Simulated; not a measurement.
# Pd2Al2Br8, r2SCAN: a self-consistent calculation at fixed positions

Program: an electronic-structure code (development build), plane waves with its own PAW datasets. The cell is a known structure type with other elements put in, then strained and with its atoms displaced. It was generated, and needn't be a real material.

## Input

Lengths are in Å, energies in eV and positions fractional. Keys for the starting density, mixing and convergence are left out.

```yaml
crystal:
  lattice:
    - [5.779223, -0.04916, -0.042097]
    - [-0.04916, 5.756799, 0.021675]
    - [-0.077881, 0.0401, 10.462829]
  atoms:
    - { symbol: Pd, position: [0.516537, 0.516481, 0.493976] }
    - { symbol: Pd, position: [0.495494, 0.504417, 0.00727] }
    - { symbol: Al, position: [0.499771, 0.992176, 0.254351] }
    - { symbol: Al, position: [0.004144, 0.502258, 0.741722] }
    - { symbol: Br, position: [0.729137, 0.226167, 0.373636] }
    - { symbol: Br, position: [0.208828, 0.260571, 0.61802] }
    - { symbol: Br, position: [0.266434, 0.777658, 0.367452] }
    - { symbol: Br, position: [0.777763, 0.740122, 0.635184] }
    - { symbol: Br, position: [0.742405, 0.752659, 0.132396] }
    - { symbol: Br, position: [0.240336, 0.717115, 0.881184] }
    - { symbol: Br, position: [0.256934, 0.225148, 0.129537] }
    - { symbol: Br, position: [0.750098, 0.26129, 0.862587] }
kpoints:
  mp_grid: { grid: [3, 3, 2], shift: [0.0, 0.0, 0.5] }
magnetization:
  spin_polarized: false
scf:
  occupations: { method: fermi_dirac }
  lower_state_search: "off"
hamiltonian:
  pseudopotentials: { kind: paw }
  xc: r2scan
basis:
  ecutwfc: 500
```

## Result

- Free energy: -37403.4279 eV per cell, -3116.9523 eV per atom (its zero depends on the PAW datasets)
- Energy extrapolated to zero smearing: -37403.2368 eV per cell
- Valence electrons: 98
- k-points at the start of the run: 9
- Spin: not polarised

Electrons near each atom are the smooth valence density's integral over a sphere (radii in Å: Pd 1.40, Al 1.40, Br 1.40). The spheres may overlap, only waves up to 11 Å⁻¹ are summed, and the values aren't ionic charges.

| Atom | Electrons |
|---|---|
| Pd 1 | 17.29 |
| Pd 2 | 17.42 |
| Al 3 | 2.59 |
| Al 4 | 2.53 |
| Br 5 | 6.25 |
| Br 6 | 6.18 |
| Br 7 | 6.28 |
| Br 8 | 6.27 |
| Br 9 | 6.23 |
| Br 10 | 6.28 |
| Br 11 | 6.20 |
| Br 12 | 6.16 |

Long-wave Fourier components of the smooth valence density, as its integral over the cell times exp(-iG·r), in electrons:

| h k l | d, Å | Re | Im |
|---|---|---|---|
| 0 0 1 | 10.462 | -0.38 | -1.78 |
| 1 0 0 | 5.778 | -30.6 | 1.27 |
| 0 1 0 | 5.756 | -31.0 | 2.06 |
| 0 0 2 | 5.231 | 25.4 | -0.29 |
| 1 0 -1 | 5.090 | 0.02 | -9.59 |
| 0 1 1 | 5.059 | -0.59 | -5.29 |
| 0 1 -1 | 5.027 | -1.55 | 4.72 |
| 1 0 1 | 5.027 | -1.79 | 4.90 |
| 1 -1 0 | 4.113 | 25.8 | 0.74 |
| 1 1 0 | 4.044 | 25.3 | -3.03 |
| 1 0 -2 | 3.906 | -26.9 | 1.49 |
| 0 1 2 | 3.885 | -27.2 | 1.78 |
| 0 1 -2 | 3.857 | -27.2 | 0.95 |
| 1 0 2 | 3.850 | -27.0 | -2.61 |

This state isn't known to be the ground state.
